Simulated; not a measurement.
# La2Fe2F6, PBE: a self-consistent calculation at fixed positions

Program: an electronic-structure code (development build), plane waves with its own PAW datasets. The cell is a known structure type with other elements put in, then strained and with its atoms displaced. It was generated, and needn't be a real material.

## Input

Lengths are in Å, energies in eV and positions fractional. Keys for the starting density, mixing and convergence are left out.

```yaml
crystal:
  lattice:
    - [2.766711, 4.94883, 0.225548]
    - [-3.091525, 5.136361, 0.183908]
    - [0.145493, -3.150409, 5.005349]
  atoms:
    - { symbol: La, position: [0.205194, 0.215283, 0.634335] }
    - { symbol: La, position: [0.7194, 0.697987, 0.131788] }
    - { symbol: Fe, position: [0.999645, 0.00564, 0.00472] }
    - { symbol: Fe, position: [0.497457, 0.508431, 0.496154] }
    - { symbol: F, position: [0.139497, 0.389196, 0.316332] }
    - { symbol: F, position: [0.78347, 0.133465, 0.307284] }
    - { symbol: F, position: [0.392069, 0.802159, 0.312446] }
    - { symbol: F, position: [0.29403, 0.910739, 0.828971] }
    - { symbol: F, position: [0.900372, 0.616175, 0.813736] }
    - { symbol: F, position: [0.632729, 0.283233, 0.812323] }
kpoints:
  mp_grid: { grid: [4, 4, 4], shift: [0.0, 0.5, 0.5] }
magnetization:
  spin_polarized: false
scf:
  occupations: { method: fermi_dirac }
  lower_state_search: "off"
hamiltonian:
  pseudopotentials: { kind: paw }
  xc: pbe
basis:
  ecutwfc: 420
```

## Result

- Free energy: -26313.3313 eV per cell, -2631.3331 eV per atom (its zero depends on the PAW datasets)
- Energy extrapolated to zero smearing: -26313.1082 eV per cell
- Valence electrons: 96
- k-points at the start of the run: 32
- Spin: not polarised

Electrons near each atom are the smooth valence density's integral over a sphere (radii in Å: La 1.40, Fe 1.40, F 0.96). The spheres may overlap, only waves up to 11 Å⁻¹ are summed, and the values aren't ionic charges.

| Atom | Electrons |
|---|---|
| La 1 | 8.32 |
| La 2 | 8.32 |
| Fe 3 | 15.41 |
| Fe 4 | 15.33 |
| F 5 | 6.72 |
| F 6 | 6.70 |
| F 7 | 6.75 |
| F 8 | 6.73 |
| F 9 | 6.75 |
| F 10 | 6.70 |

Long-wave Fourier components of the smooth valence density, as its integral over the cell times exp(-iG·r), in electrons:

| h k l | d, Å | Re | Im |
|---|---|---|---|
| 0 0 1 | 5.128 | 0.78 | -0.98 |
| 0 1 0 | 4.969 | -0.05 | -1.39 |
| 1 0 0 | 4.761 | 0.24 | -0.34 |
| 1 1 -1 | 4.662 | 0.02 | 0.69 |
| 1 1 0 | 4.373 | 18.0 | -11.1 |
| 0 1 -1 | 4.258 | 19.0 | 8.60 |
| 1 0 -1 | 4.042 | 19.7 | 8.77 |
| 0 1 1 | 3.133 | 24.8 | 5.96 |
| 1 0 1 | 3.115 | 23.5 | 7.73 |
| 1 2 -1 | 2.991 | 16.6 | -1.53 |
| 1 1 -2 | 2.939 | 22.4 | -6.89 |
| 1 -1 0 | 2.924 | 14.5 | 0.32 |
| 2 1 -1 | 2.827 | 14.4 | -0.11 |
| 1 1 1 | 2.725 | 0.28 | -1.74 |

This state isn't known to be the ground state.
